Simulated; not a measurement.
# Sn6Cd6Lu, r2SCAN: a self-consistent calculation at fixed positions

Program: an electronic-structure code (development build), plane waves with its own PAW datasets. The cell is a known structure type with other elements put in, then strained and with its atoms displaced. It was generated, and needn't be a real material.

## Input

Lengths are in Å, energies in eV and positions fractional. Keys for the starting density, mixing and convergence are left out.

```yaml
crystal:
  lattice:
    - [3.105333, 5.333131, -0.090491]
    - [-3.131315, 5.348131, -0.076414]
    - [-0.021973, -0.15041, 9.55919]
  atoms:
    - { symbol: Sn, position: [0.997256, 0.999358, 0.165331] }
    - { symbol: Sn, position: [0.004933, 0.996144, 0.839408] }
    - { symbol: Sn, position: [0.334463, 0.324158, 0.997842] }
    - { symbol: Sn, position: [0.66012, 0.672653, 0.999273] }
    - { symbol: Cd, position: [0.487174, 0.507895, 0.257332] }
    - { symbol: Cd, position: [0.505366, 0.008273, 0.249347] }
    - { symbol: Cd, position: [0.007984, 0.489576, 0.248812] }
    - { symbol: Cd, position: [0.002684, 0.508736, 0.762794] }
    - { symbol: Cd, position: [0.519554, 0.984911, 0.744] }
    - { symbol: Cd, position: [0.49489, 0.50488, 0.751484] }
    - { symbol: Lu, position: [0.001264, 0.988381, 0.503585] }
    - { symbol: Sn, position: [0.322634, 0.338187, 0.499046] }
    - { symbol: Sn, position: [0.661809, 0.668107, 0.498486] }
kpoints:
  mp_grid: { grid: [4, 4, 2], shift: [0.5, 0.5, 0.5] }
magnetization:
  spin_polarized: false
scf:
  occupations: { method: fermi_dirac }
  lower_state_search: "off"
hamiltonian:
  pseudopotentials: { kind: paw }
  xc: r2scan
basis:
  ecutwfc: 500
```

## Result

- Free energy: -100582.6854 eV per cell, -7737.1296 eV per atom (its zero depends on the PAW datasets)
- Energy extrapolated to zero smearing: -100582.6024 eV per cell
- Valence electrons: 229
- k-points at the start of the run: 16
- Spin: not polarised

Electrons near each atom are the smooth valence density's integral over a sphere (radii in Å: Sn 1.40, Cd 1.40, Lu 1.40). The spheres may overlap, only waves up to 11 Å⁻¹ are summed, and the values aren't ionic charges.

| Atom | Electrons |
|---|---|
| Sn 1 | 12.16 |
| Sn 2 | 12.17 |
| Sn 3 | 12.22 |
| Sn 4 | 12.21 |
| Cd 5 | 18.78 |
| Cd 6 | 18.78 |
| Cd 7 | 18.78 |
| Cd 8 | 18.79 |
| Cd 9 | 18.78 |
| Cd 10 | 18.78 |
| Lu 11 | 22.63 |
| Sn 12 | 12.27 |
| Sn 13 | 12.27 |

Long-wave Fourier components of the smooth valence density, as its integral over the cell times exp(-iG·r), in electrons:

| h k l | d, Å | Re | Im |
|---|---|---|---|
| 0 0 1 | 9.556 | -9.84 | 0.31 |
| 0 1 0 | 5.397 | -12.6 | 3.99 |
| 1 0 0 | 5.374 | -13.1 | -1.49 |
| 1 1 0 | 5.339 | -13.7 | 4.42 |
| 0 0 2 | 4.778 | -45.8 | 2.99 |
| 1 1 -1 | 4.724 | -11.3 | -1.57 |
| 1 0 -1 | 4.724 | -5.29 | 0.05 |
| 0 1 -1 | 4.723 | -5.41 | -1.96 |
| 0 1 1 | 4.676 | -13.9 | -1.46 |
| 1 0 1 | 4.645 | -9.84 | 0.67 |
| 1 1 1 | 4.599 | -11.0 | -0.83 |
| 1 1 -2 | 3.617 | 20.5 | -2.24 |
| 1 0 -2 | 3.606 | 20.4 | -1.23 |
| 0 1 -2 | 3.599 | 21.8 | 5.67 |

This state isn't known to be the ground state.
